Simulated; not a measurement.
# Ga2CeNi2, PBE: a self-consistent calculation at fixed positions

Program: an electronic-structure code (development build), plane waves with its own PAW datasets. The cell is a crystal's, with a point defect. It was generated, and needn't be a real material.

## Input

Lengths are in Å, energies in eV and positions fractional. Keys for the starting density, mixing and convergence are left out.

```yaml
crystal:
  lattice:
    - [-0.015321, 3.994109, 0.010805]
    - [4.02526, -0.015321, 0.003716]
    - [2.000685, 1.976934, -4.622834]
  atoms:
    - { symbol: Ga, position: [0.360654, 0.385775, 0.23952], spin: 0.0 }
    - { symbol: Ga, position: [0.635081, 0.635707, 0.734134], spin: 0.0 }
    - { symbol: Ce, position: [0.001039, 0.996065, 0.981304], spin: 1.0 }
    - { symbol: Ni, position: [0.787875, 0.263123, 0.476941], spin: 2.0 }
    - { symbol: Ni, position: [0.251292, 0.772254, 0.498903], spin: 2.0 }
kpoints:
  mp_grid: { grid: [5, 5, 4], shift: [0.5, 0.5, 0.5] }
magnetization:
  spin_polarized: true
scf:
  occupations: { method: fermi_dirac, width: 0.0109 }
hamiltonian:
  pseudopotentials: { kind: paw }
  xc: pbe
basis:
  ecutwfc: 420
```

## Result

- Free energy: -25822.6758 eV per cell, -5164.5352 eV per atom (its zero depends on the PAW datasets)
- Energy extrapolated to zero smearing: -25822.6748 eV per cell
- Valence electrons: 74
- k-points at the start of the run: 50
- Spin: collinear
- Total spin moment of the cell: about 0.4 μB

Electrons near each atom are the smooth valence density's integral over a sphere (radii in Å: Ga 1.40, Ce 1.40, Ni 1.38). The spheres may overlap, only waves up to 11 Å⁻¹ are summed, and the values aren't ionic charges. The spin moments are the program's own, from other spheres that don't overlap.

| Atom | Electrons | Spin moment, μB |
|---|---|---|
| Ga 1 | 12.76 | 0.00 |
| Ga 2 | 12.69 | 0.01 |
| Ce 3 | 9.46 | 0.24 |
| Ni 4 | 18.03 | 0.04 |
| Ni 5 | 17.97 | 0.04 |

Long-wave Fourier components of the smooth valence density, as the integral over the cell of the density times exp(-iG·r), in electrons:

| h k l | d, Å | Re | Im |
|---|---|---|---|
| 0 0 1 | 4.630 | -24.2 | -1.51 |
| 0 1 0 | 3.694 | -7.22 | 1.04 |
| 0 1 1 | 3.689 | -10.8 | 0.78 |
| 1 0 0 | 3.675 | -3.55 | -0.64 |
| 1 0 1 | 3.660 | -10.3 | -0.70 |
| 1 -1 0 | 2.846 | -4.67 | 1.62 |
| 1 1 1 | 2.824 | -4.60 | 5.24 |
| 0 1 -1 | 2.452 | 15.3 | -2.17 |
| 1 0 -1 | 2.449 | 10.9 | -0.33 |
| 0 1 2 | 2.447 | 18.5 | 2.07 |
| 1 0 2 | 2.436 | 12.9 | 2.58 |
| 1 -1 -1 | 2.427 | 24.8 | -2.49 |
| 1 -1 1 | 2.422 | 27.8 | 1.93 |
| 1 1 0 | 2.417 | 24.9 | -5.48 |

This state isn't known to be the ground state. An open f shell has many self-consistent states, and a run often ends in a higher one.
